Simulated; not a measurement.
# Mn2, PBE: a self-consistent calculation at fixed positions

Program: an electronic-structure code (development build), plane waves with its own PAW datasets. The cell is a known structure type with other elements put in, at an estimated volume. It was generated, and needn't be a real material.

## Input

Lengths are in Å, energies in eV and positions fractional. Keys for the starting density, mixing and convergence are left out.

```yaml
crystal:
  lattice:
    - [2.69320348, 0.0, 0.0]
    - [-1.34660174, 2.33238263, 0.0]
    - [0.0, 0.0, 4.36298964]
  atoms:
    - { symbol: Mn, position: [0.333333333, 0.666666667, 0.25], spin: 2.91, spin_axis: [-0.46852, -0.08671, -0.87919] }
    - { symbol: Mn, position: [0.666666667, 0.333333333, 0.75], spin: 2.91, spin_axis: [0.58513, -0.5364, 0.6082] }
kpoints:
  mp_grid: { grid: [8, 8, 4], shift: [0.0, 0.0, 0.0] }
magnetization:
  noncollinear: true
  spin_orbit: false
scf:
  occupations: { method: fermi_dirac }
hamiltonian:
  pseudopotentials: { kind: paw }
  xc: pbe
basis:
  ecutwfc: 420
```

## Result

The moments were held by a constraint that the input above leaves out: spin_locking {"lock_directions": true}.

- Free energy: -7796.9991 eV per cell, -3898.4996 eV per atom (its zero depends on the PAW datasets)
- Energy extrapolated to zero smearing: -7796.9338 eV per cell
- Valence electrons: 30
- k-points at the start of the run: 30
- Spin: spinor wavefunctions
- Total spin moment of the cell: about (0.3, -1.6, -0.7) μB

Electrons near each atom are the smooth valence density's integral over a sphere (radii in Å: Mn 1.40). The spheres may overlap, only waves up to 11 Å⁻¹ are summed, and the values aren't ionic charges. The spin moments are the program's own, under a smooth weight round each atom that overlaps its neighbours', so an atom can show some of a neighbour's spin and they needn't add up to the total.

| Atom | Electrons | Spin moment (x, y, z), μB |
|---|---|---|
| Mn 1 | 14.52 | -1.13, -0.23, -2.13 |
| Mn 2 | 14.52 | 1.42, -1.31, 1.46 |

Long-wave Fourier components of the smooth valence density, as its integral over the cell times exp(-iG·r), in electrons:

| h k l | d, Å | Re | Im |
|---|---|---|---|
| 0 1 0 | 2.332 | -8.62 | 0.00 |
| 1 0 0 | 2.332 | -8.62 | 0.00 |
| 1 -1 0 | 2.332 | -8.62 | 0.00 |
| 0 0 2 | 2.182 | -16.2 | 0.00 |
| 0 1 1 | 2.057 | 13.3 | 0.00 |
| 0 1 -1 | 2.057 | -13.3 | 0.00 |
| 1 0 1 | 2.057 | -13.3 | 0.00 |
| 1 0 -1 | 2.057 | 13.3 | 0.00 |
| 1 -1 1 | 2.057 | 13.3 | 0.00 |
| 1 -1 -1 | 2.057 | -13.3 | 0.00 |
| 0 1 2 | 1.593 | 5.73 | 0.00 |
| 0 1 -2 | 1.593 | 5.73 | 0.00 |
| 1 0 2 | 1.593 | 5.73 | 0.00 |
| 1 0 -2 | 1.593 | 5.73 | 0.00 |
